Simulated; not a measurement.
# B2Os, r2SCAN with spin-orbit coupling: a self-consistent calculation at fixed positions

Program: an electronic-structure code (development build), plane waves with its own PAW datasets. The cell is a known structure type with other elements put in, then strained and with its atoms displaced. It was generated, and needn't be a real material.

## Input

Lengths are in Å, energies in eV and positions fractional. Keys for the starting density, mixing and convergence are left out.

```yaml
crystal:
  lattice:
    - [2.78562, 0.020362, 0.0708]
    - [-1.375176, 2.565562, -0.01819]
    - [0.076479, 0.021466, 3.220362]
  atoms:
    - { symbol: B, position: [0.3424, 0.666118, 0.511969] }
    - { symbol: B, position: [0.685764, 0.354961, 0.500755] }
    - { symbol: Os, position: [0.030623, 0.005786, 0.997141], spin: 2, spin_axis: [0.02374, 0.00666, 0.9997] }
kpoints:
  mp_grid: { grid: [7, 7, 6], shift: [0.0, 0.0, 0.5] }
magnetization:
  noncollinear: true
  spin_orbit: true
scf:
  occupations: { method: fermi_dirac }
hamiltonian:
  pseudopotentials: { kind: paw_fr }
  xc: r2scan
basis:
  ecutwfc: 500
```

## Result

- Free energy: -11683.7795 eV per cell, -3894.5932 eV per atom (its zero depends on the PAW datasets)
- Energy extrapolated to zero smearing: -11683.7537 eV per cell
- Valence electrons: 22
- k-points at the start of the run: 294
- Spin: spinor wavefunctions, with every site's spin moment under 0.01 μB

Electrons near each atom are the smooth valence density's integral over a sphere (radii in Å: B 1.15, Os 1.40). The spheres may overlap, only waves up to 11 Å⁻¹ are summed, and the values aren't ionic charges.

| Atom | Electrons |
|---|---|
| B 1 | 3.94 |
| B 2 | 3.93 |
| Os 3 | 15.54 |

Long-wave Fourier components of the smooth valence density, as the integral over the cell of the density times exp(-iG·r), in electrons:

| h k l | d, Å | Re | Im |
|---|---|---|---|
| 0 0 1 | 3.217 | 6.61 | 0.31 |
| 0 1 0 | 2.575 | 6.39 | -0.19 |
| 1 0 0 | 2.463 | 6.15 | -1.32 |
| 1 -1 0 | 2.435 | 6.14 | -1.11 |
| 0 1 1 | 2.023 | 5.90 | -0.17 |
| 1 0 1 | 2.004 | 5.63 | -0.96 |
| 0 1 -1 | 1.998 | 5.82 | -0.30 |
| 1 -1 1 | 1.977 | 5.41 | -0.72 |
| 1 0 -1 | 1.910 | 4.96 | -0.99 |
| 1 -1 -1 | 1.908 | 5.01 | -0.80 |
| 0 0 2 | 1.609 | 3.57 | 0.07 |
| 1 1 0 | 1.470 | 2.45 | -0.56 |
| 1 -2 0 | 1.452 | 2.36 | -0.27 |
| 2 -1 0 | 1.391 | 1.78 | -0.67 |

This state isn't known to be the ground state.
